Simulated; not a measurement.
# LaTe, PBE with spin-orbit coupling: a self-consistent calculation at fixed positions

Program: an electronic-structure code (development build), plane waves with its own PAW datasets. The cell matches entry 1538161 of the Crystallography Open Database, at 0.987 times its volume per atom.

## Input

Lengths are in Å, energies in eV and positions fractional. Keys for the starting density, mixing and convergence are left out.

```yaml
crystal:
  lattice:
    - [0.0, 3.20019195, 3.20019195]
    - [3.20019195, 0.0, 3.20019195]
    - [3.20019195, 3.20019195, 0.0]
  atoms:
    - { symbol: La, position: [0.0, 0.0, 0.0] }
    - { symbol: Te, position: [0.5, 0.5, 0.5] }
kpoints:
  mp_grid: { grid: [5, 5, 5], shift: [0.0, 0.0, 0.0] }
magnetization:
  noncollinear: true
  spin_orbit: true
scf:
  occupations: { method: gaussian, width: 0.0558 }
hamiltonian:
  pseudopotentials: { kind: paw_fr }
  xc: pbe
basis:
  ecutwfc: 420
```

## Result

- Free energy: -13241.2446 eV per cell, -6620.6223 eV per atom (its zero depends on the PAW datasets)
- Energy extrapolated to zero smearing: -13241.2409 eV per cell
- Valence electrons: 27
- k-points at the start of the run: 10
- Spin: spinor wavefunctions, with every site's spin moment under 0.01 μB

Electrons near each atom are the smooth valence density's integral over a sphere (radii in Å: La 1.40, Te 1.40). The spheres may overlap, only waves up to 11 Å⁻¹ are summed, and the values aren't ionic charges.

| Atom | Electrons |
|---|---|
| La 1 | 8.23 |
| Te 2 | 14.28 |

Long-wave Fourier components of the smooth valence density, as its integral over the cell times exp(-iG·r), in electrons:

| h k l | d, Å | Re | Im |
|---|---|---|---|
| 0 0 1 | 3.695 | -5.66 | 0.00 |
| 0 1 0 | 3.695 | -5.66 | 0.00 |
| 1 0 0 | 3.695 | -5.66 | 0.00 |
| 1 1 1 | 3.695 | -5.66 | 0.00 |
| 0 1 1 | 3.200 | 14.3 | 0.00 |
| 1 0 1 | 3.200 | 14.3 | 0.00 |
| 1 1 0 | 3.200 | 14.3 | 0.00 |
| 0 1 -1 | 2.263 | 9.15 | 0.00 |
| 1 0 -1 | 2.263 | 9.15 | 0.00 |
| 1 1 2 | 2.263 | 9.15 | 0.00 |
| 1 2 1 | 2.263 | 9.15 | 0.00 |
| 1 -1 0 | 2.263 | 9.15 | 0.00 |
| 2 1 1 | 2.263 | 9.15 | 0.00 |
| 0 1 2 | 1.930 | -4.39 | 0.00 |

This state isn't known to be the ground state.
